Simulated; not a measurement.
# Tb2N2, PBE: a self-consistent calculation at fixed positions

Program: an electronic-structure code (development build), plane waves with its own PAW datasets. The cell is strained, with displaced atoms. It was generated, and needn't be a real material.

## Input

Lengths are in Å, energies in eV and positions fractional. Keys for the starting density, mixing and convergence are left out.

```yaml
crystal:
  lattice:
    - [-2.495058, -0.000639, 2.494823]
    - [2.494616, 0.000442, 2.494381]
    - [0.001081, 4.989873, -0.000197]
  atoms:
    - { symbol: Tb, position: [0.994119, 0.99211, 0.997639] }
    - { symbol: Tb, position: [0.490398, 0.507384, 0.49373] }
    - { symbol: "N", position: [0.000382, 0.009151, 0.499189] }
    - { symbol: "N", position: [0.497921, 0.506513, 0.994614] }
kpoints:
  mp_grid: { grid: [5, 5, 4], shift: [0.0, 0.0, 0.5] }
magnetization:
  spin_polarized: false
scf:
  occupations: { method: fermi_dirac }
  lower_state_search: "off"
hamiltonian:
  pseudopotentials: { kind: paw }
  xc: pbe
basis:
  ecutwfc: 420
```

## Result

- Free energy: -20650.8700 eV per cell, -5162.7175 eV per atom (its zero depends on the PAW datasets)
- Energy extrapolated to zero smearing: -20650.1441 eV per cell
- Valence electrons: 48
- k-points at the start of the run: 50
- Spin: not polarised

Electrons near each atom are the smooth valence density's integral over a sphere (radii in Å: Tb 1.40, N 1.02). The spheres may overlap, only waves up to 11 Å⁻¹ are summed, and the values aren't ionic charges.

| Atom | Electrons |
|---|---|
| Tb 1 | 16.93 |
| Tb 2 | 16.93 |
| N 3 | 4.74 |
| N 4 | 4.74 |

Long-wave Fourier components of the smooth valence density, as its integral over the cell times exp(-iG·r), in electrons:

| h k l | d, Å | Re | Im |
|---|---|---|---|
| 0 0 1 | 4.990 | 0.01 | -0.25 |
| 1 0 0 | 3.528 | 0.01 | -0.37 |
| 0 1 0 | 3.528 | 0.00 | 1.19 |
| 1 0 -1 | 2.881 | 15.8 | 0.58 |
| 0 1 1 | 2.881 | 15.8 | 0.85 |
| 1 0 1 | 2.880 | 15.7 | 1.54 |
| 0 1 -1 | 2.880 | 15.8 | -0.11 |
| 0 0 2 | 2.495 | 25.6 | 1.30 |
| 1 -1 0 | 2.495 | 25.5 | 1.25 |
| 1 1 0 | 2.495 | 25.5 | 0.73 |
| 1 -1 -1 | 2.232 | 0.02 | -0.90 |
| 1 1 -1 | 2.231 | -0.02 | 0.86 |
| 1 1 1 | 2.231 | -0.03 | 0.56 |
| 1 -1 1 | 2.231 | 0.09 | -1.19 |

This state isn't known to be the ground state.
